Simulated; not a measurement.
# Au2Cu2Se10Rb2, a composed functional: a self-consistent calculation at fixed positions

Program: an electronic-structure code (development build), plane waves with its own PAW datasets. The cell is a known structure type with other elements put in, then strained and with its atoms displaced. It was generated, and needn't be a real material.

## Input

Lengths are in Å, energies in eV and positions fractional. Keys for the starting density, mixing and convergence are left out.

```yaml
crystal:
  lattice:
    - [6.176194, -0.085478, 0.020717]
    - [-0.099339, 7.341426, -0.043516]
    - [-1.860113, -0.026473, 8.977653]
  atoms:
    - { symbol: Au, position: [0.500728, 0.993142, 0.50033] }
    - { symbol: Au, position: [0.509068, 0.490787, 0.510729] }
    - { symbol: Cu, position: [0.115135, 0.233643, 0.606325] }
    - { symbol: Cu, position: [0.896428, 0.740861, 0.390522] }
    - { symbol: Se, position: [0.737162, 0.264986, 0.631232] }
    - { symbol: Se, position: [0.266051, 0.751852, 0.360134] }
    - { symbol: Se, position: [0.700905, 0.255682, 0.885148] }
    - { symbol: Se, position: [0.280784, 0.758704, 0.102753] }
    - { symbol: Se, position: [0.029392, 0.744175, 0.663251] }
    - { symbol: Se, position: [0.959029, 0.249968, 0.329371] }
    - { symbol: Se, position: [0.304091, 0.998663, 0.714155] }
    - { symbol: Se, position: [0.696579, 0.484632, 0.293439] }
    - { symbol: Se, position: [0.680742, 0.018344, 0.281647] }
    - { symbol: Se, position: [0.302664, 0.511465, 0.70377] }
    - { symbol: Rb, position: [0.254091, 0.249331, 0.046518] }
    - { symbol: Rb, position: [0.764163, 0.74859, 0.957902] }
kpoints:
  mp_grid: { grid: [3, 3, 2], shift: [0.5, 0.0, 0.5] }
magnetization:
  spin_polarized: true
scf:
  occupations: { method: fermi_dirac, width: 0.1047 }
hamiltonian:
  pseudopotentials: { kind: paw }
  xc: { exchange: { rpw86: 0.2, b88: 0.8 }, correlation: pbe }
basis:
  ecutwfc: 420
```

## Result

- Free energy: -101092.2915 eV per cell, -6318.2682 eV per atom (its zero depends on the PAW datasets)
- Energy extrapolated to zero smearing: -101092.1535 eV per cell
- Valence electrons: 254
- k-points at the start of the run: 9
- Spin: collinear, with every site's spin moment under 0.01 μB

Electrons near each atom are the smooth valence density's integral over a sphere (radii in Å: Au 1.40, Cu 1.40, Se 1.40, Rb 1.40). The spheres may overlap, only waves up to 11 Å⁻¹ are summed, and the values aren't ionic charges.

| Atom | Electrons |
|---|---|
| Au 1 | 17.97 |
| Au 2 | 18.08 |
| Cu 3 | 18.77 |
| Cu 4 | 18.69 |
| Se 5 | 15.24 |
| Se 6 | 15.15 |
| Se 7 | 14.95 |
| Se 8 | 14.96 |
| Se 9 | 15.02 |
| Se 10 | 15.08 |
| Se 11 | 15.11 |
| Se 12 | 15.12 |
| Se 13 | 15.08 |
| Se 14 | 15.15 |
| Rb 15 | 7.46 |
| Rb 16 | 7.48 |

Long-wave Fourier components of the smooth valence density, as its integral over the cell times exp(-iG·r), in electrons:

| h k l | d, Å | Re | Im |
|---|---|---|---|
| 0 0 1 | 8.983 | -75.1 | 0.61 |
| 0 1 0 | 7.339 | -0.67 | -2.04 |
| 1 0 0 | 6.050 | -7.66 | 0.09 |
| 0 1 -1 | 5.716 | -26.3 | 3.12 |
| 0 1 1 | 5.651 | 31.2 | -0.17 |
| 1 0 -1 | 5.559 | -28.7 | 0.04 |
| 1 -1 0 | 4.737 | -29.7 | -9.61 |
| 1 0 1 | 4.610 | 25.6 | -2.51 |
| 1 1 0 | 4.603 | 26.9 | -1.68 |
| 0 0 2 | 4.492 | -10.1 | -3.68 |
| 1 -1 -1 | 4.474 | -15.9 | -3.88 |
| 1 1 -1 | 4.390 | 13.1 | 1.98 |
| 1 0 -2 | 4.010 | 31.9 | -1.38 |
| 1 -1 1 | 3.954 | 6.16 | 7.42 |

This state isn't known to be the ground state.
